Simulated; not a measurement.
# C6Sc2Al6, r2SCAN: a self-consistent calculation at fixed positions

Program: an electronic-structure code (development build), plane waves with its own PAW datasets. The cell is a slab in vacuum. It was generated, and needn't be a real material.

## Input

Lengths are in Å, energies in eV and positions fractional. Keys for the starting density, mixing and convergence are left out.

```yaml
crystal:
  lattice:
    - [3.428446, 0.0, 0.0]
    - [-1.667122, 2.911798, 0.0]
    - [0.0, 0.0, 26.461981]
  atoms:
    - { symbol: C, position: [0.320122, 0.645056, 0.036381] }
    - { symbol: C, position: [0.592422, 0.297431, 0.348011] }
    - { symbol: C, position: [0.249034, 0.610833, 0.245658] }
    - { symbol: C, position: [0.558284, 0.315115, 0.558072] }
    - { symbol: C, position: [0.23282, 0.640168, 0.445572] }
    - { symbol: C, position: [0.65263, 0.308803, 0.139775] }
    - { symbol: Sc, position: [0.928608, 0.949624, 0.502966] }
    - { symbol: Sc, position: [0.937358, 0.963218, 0.194973] }
    - { symbol: Al, position: [0.215384, 0.601893, 0.586309] }
    - { symbol: Al, position: [0.633464, 0.330643, 0.271547] }
    - { symbol: Al, position: [0.29007, 0.645242, 0.110743] }
    - { symbol: Al, position: [0.541017, 0.286353, 0.422204] }
    - { symbol: Al, position: [0.234539, 0.629514, 0.344013] }
    - { symbol: Al, position: [0.661381, 0.359993, 0.036401] }
kpoints:
  mp_grid: { grid: [6, 6, 1], shift: [0.5, 0.0, 0.0] }
magnetization:
  spin_polarized: false
scf:
  occupations: { method: fermi_dirac }
  lower_state_search: "off"
hamiltonian:
  pseudopotentials: { kind: paw }
  xc: r2scan
basis:
  ecutwfc: 500
```

## Result

- Free energy: -9036.9601 eV per cell, -645.4971 eV per atom (its zero depends on the PAW datasets)
- Energy extrapolated to zero smearing: -9036.8985 eV per cell
- Valence electrons: 64
- k-points at the start of the run: 18
- Spin: not polarised

Electrons near each atom are the smooth valence density's integral over a sphere (radii in Å: C 1.06, Sc 1.40, Al 1.40). The spheres may overlap, only waves up to 11 Å⁻¹ are summed, and the values aren't ionic charges.

| Atom | Electrons |
|---|---|
| C 1 | 4.00 |
| C 2 | 4.19 |
| C 3 | 3.92 |
| C 4 | 3.81 |
| C 5 | 3.89 |
| C 6 | 3.83 |
| Sc 7 | 9.70 |
| Sc 8 | 9.79 |
| Al 9 | 2.32 |
| Al 10 | 2.90 |
| Al 11 | 2.82 |
| Al 12 | 2.94 |
| Al 13 | 2.91 |
| Al 14 | 2.78 |

Long-wave Fourier components of the smooth valence density, as its integral over the cell times exp(-iG·r), in electrons:

| h k l | d, Å | Re | Im |
|---|---|---|---|
| 0 0 1 | 26.462 | -12.4 | -28.9 |
| 0 0 2 | 13.231 | 8.10 | -10.1 |
| 0 0 3 | 8.821 | -15.6 | 2.35 |
| 0 0 4 | 6.615 | 9.73 | 0.32 |
| 0 0 5 | 5.292 | 2.48 | 1.31 |
| 0 0 6 | 4.410 | 7.87 | -9.97 |
| 0 0 7 | 3.780 | -6.28 | -6.29 |
| 0 0 8 | 3.308 | -0.46 | 0.87 |
| 1 0 0 | 2.975 | 3.72 | 1.64 |
| 1 0 1 | 2.957 | -1.64 | -4.32 |
| 1 0 -1 | 2.957 | -3.15 | 0.73 |
| 0 0 9 | 2.940 | 0.22 | -3.09 |
| 1 -1 0 | 2.933 | 4.32 | 0.03 |
| 1 -1 1 | 2.916 | -2.95 | 2.02 |

This state isn't known to be the ground state.
